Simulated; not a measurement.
# H6Tm2O6, r2SCAN: a self-consistent calculation at fixed positions

Program: an electronic-structure code (development build), plane waves with its own PAW datasets. The cell is a known structure type with other elements put in, then strained and with its atoms displaced. It was generated, and needn't be a real material.

## Input

Lengths are in Å, energies in eV and positions fractional. Keys for the starting density, mixing and convergence are left out.

```yaml
crystal:
  lattice:
    - [6.28313, 0.006957, -0.000392]
    - [-3.13554, 5.450992, 0.003465]
    - [-0.000222, 0.002132, 3.554981]
  atoms:
    - { symbol: H, position: [0.226396, 0.146117, 0.212882] }
    - { symbol: H, position: [0.080111, 0.237154, 0.740926] }
    - { symbol: H, position: [0.874727, 0.087249, 0.262874] }
    - { symbol: H, position: [0.767282, 0.861447, 0.752661] }
    - { symbol: H, position: [0.901664, 0.764461, 0.251492] }
    - { symbol: H, position: [0.152659, 0.924628, 0.756718] }
    - { symbol: Tm, position: [0.329136, 0.658415, 0.246209] }
    - { symbol: Tm, position: [0.664058, 0.332867, 0.75633] }
    - { symbol: O, position: [0.391727, 0.305475, 0.259122] }
    - { symbol: O, position: [0.09177, 0.39963, 0.74628] }
    - { symbol: O, position: [0.669778, 0.073919, 0.265522] }
    - { symbol: O, position: [0.61076, 0.683959, 0.757503] }
    - { symbol: O, position: [0.910937, 0.604406, 0.257417] }
    - { symbol: O, position: [0.319157, 0.922368, 0.723359] }
kpoints:
  mp_grid: { grid: [4, 4, 5], shift: [0.0, 0.5, 0.0] }
magnetization:
  spin_polarized: false
scf:
  occupations: { method: fermi_dirac }
  lower_state_search: standard
hamiltonian:
  pseudopotentials: { kind: paw }
  xc: r2scan
basis:
  ecutwfc: 500
```

## Result

- Free energy: -29359.3260 eV per cell, -2097.0947 eV per atom (its zero depends on the PAW datasets)
- Energy extrapolated to zero smearing: -29358.9685 eV per cell
- Valence electrons: 88
- k-points at the start of the run: 40
- Spin: not polarised

Electrons near each atom are the smooth valence density's integral over a sphere (radii in Å: H 0.66, Tm 1.40, O 0.95). The spheres may overlap, only waves up to 11 Å⁻¹ are summed, and the values aren't ionic charges.

| Atom | Electrons |
|---|---|
| H 1 | 0.91 |
| H 2 | 1.02 |
| H 3 | 0.61 |
| H 4 | 0.86 |
| H 5 | 0.91 |
| H 6 | 0.87 |
| Tm 7 | 20.67 |
| Tm 8 | 20.68 |
| O 9 | 5.80 |
| O 10 | 5.85 |
| O 11 | 5.63 |
| O 12 | 5.77 |
| O 13 | 5.79 |
| O 14 | 5.77 |

Long-wave Fourier components of the smooth valence density, as its integral over the cell times exp(-iG·r), in electrons:

| h k l | d, Å | Re | Im |
|---|---|---|---|
| 0 1 0 | 5.455 | -21.5 | -0.52 |
| 1 0 0 | 5.450 | -21.5 | -0.62 |
| 1 -1 0 | 5.439 | -19.9 | -0.44 |
| 0 0 1 | 3.555 | -0.54 | 0.00 |
| 1 1 0 | 3.150 | 19.6 | 1.53 |
| 1 -2 0 | 3.144 | 21.0 | -1.31 |
| 2 -1 0 | 3.142 | 23.1 | 1.05 |
| 0 1 1 | 2.980 | 18.0 | 0.31 |
| 1 0 1 | 2.978 | -19.9 | 0.29 |
| 1 0 -1 | 2.977 | 19.4 | 0.97 |
| 1 -1 -1 | 2.977 | -18.8 | 0.21 |
| 0 1 -1 | 2.977 | -20.6 | -0.41 |
| 1 -1 1 | 2.975 | 20.0 | 0.16 |
| 0 2 0 | 2.727 | -13.2 | -1.07 |

This state isn't known to be the ground state.
